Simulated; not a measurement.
# HoS2Rb, PBE: a self-consistent calculation at fixed positions

Program: an electronic-structure code (development build), plane waves with its own PAW datasets. The cell is a known structure type with other elements put in, then strained and with its atoms displaced. It was generated, and needn't be a real material.

## Input

Lengths are in Å, energies in eV and positions fractional. Keys for the starting density, mixing and convergence are left out.

```yaml
crystal:
  lattice:
    - [2.049546, 3.504104, 0.040465]
    - [-1.938653, 3.44008, 0.046519]
    - [-0.048512, -2.218935, 7.437594]
  atoms:
    - { symbol: Ho, position: [0.446233, 0.549805, 0.514761] }
    - { symbol: S, position: [0.245212, 0.240429, 0.697775] }
    - { symbol: S, position: [0.708757, 0.784218, 0.306158] }
    - { symbol: Rb, position: [0.028992, 0.960359, 0.979956] }
kpoints:
  mp_grid: { grid: [5, 5, 3], shift: [0.0, 0.0, 0.0] }
magnetization:
  spin_polarized: true
scf:
  occupations: { method: fermi_dirac }
hamiltonian:
  pseudopotentials: { kind: paw }
  xc: pbe
basis:
  ecutwfc: 420
```

## Result

- Free energy: -16397.4319 eV per cell, -4099.3580 eV per atom (its zero depends on the PAW datasets)
- Energy extrapolated to zero smearing: -16397.4206 eV per cell
- Valence electrons: 42
- k-points at the start of the run: 38
- Spin: collinear
- Total spin moment of the cell: about 4.0 μB

Electrons near each atom are the smooth valence density's integral over a sphere (radii in Å: Ho 1.40, S 1.32, Rb 1.40). The spheres may overlap, only waves up to 11 Å⁻¹ are summed, and the values aren't ionic charges. The spin moments are the program's own, from other spheres that don't overlap.

| Atom | Electrons | Spin moment, μB |
|---|---|---|
| Ho 1 | 18.87 | 3.79 |
| S 2 | 5.50 | 0.03 |
| S 3 | 5.35 | 0.06 |
| Rb 4 | 7.51 | 0.00 |

Long-wave Fourier components of the smooth valence density, as its integral over the cell times exp(-iG·r), in electrons:

| h k l | d, Å | Re | Im |
|---|---|---|---|
| 0 0 1 | 7.465 | -15.0 | 2.73 |
| 0 0 2 | 3.732 | 14.4 | -1.37 |
| 1 0 0 | 3.469 | -9.77 | -5.91 |
| 1 1 -1 | 3.416 | -7.50 | -1.80 |
| 0 1 0 | 3.379 | -8.19 | 5.55 |
| 1 1 0 | 3.338 | 12.7 | 0.25 |
| 1 0 -1 | 3.337 | 11.9 | 3.69 |
| 0 1 -1 | 3.248 | 12.4 | -2.15 |
| 1 0 1 | 2.984 | 22.4 | 3.70 |
| 0 1 1 | 2.933 | 20.5 | -4.15 |
| 1 1 -2 | 2.916 | 20.9 | 2.38 |
| 1 1 1 | 2.777 | -7.37 | 1.65 |
| 1 0 -2 | 2.748 | -4.39 | -7.32 |
| 0 1 -2 | 2.693 | -6.52 | 1.50 |

This state isn't known to be the ground state. An open f shell has many self-consistent states, and a run often ends in a higher one.
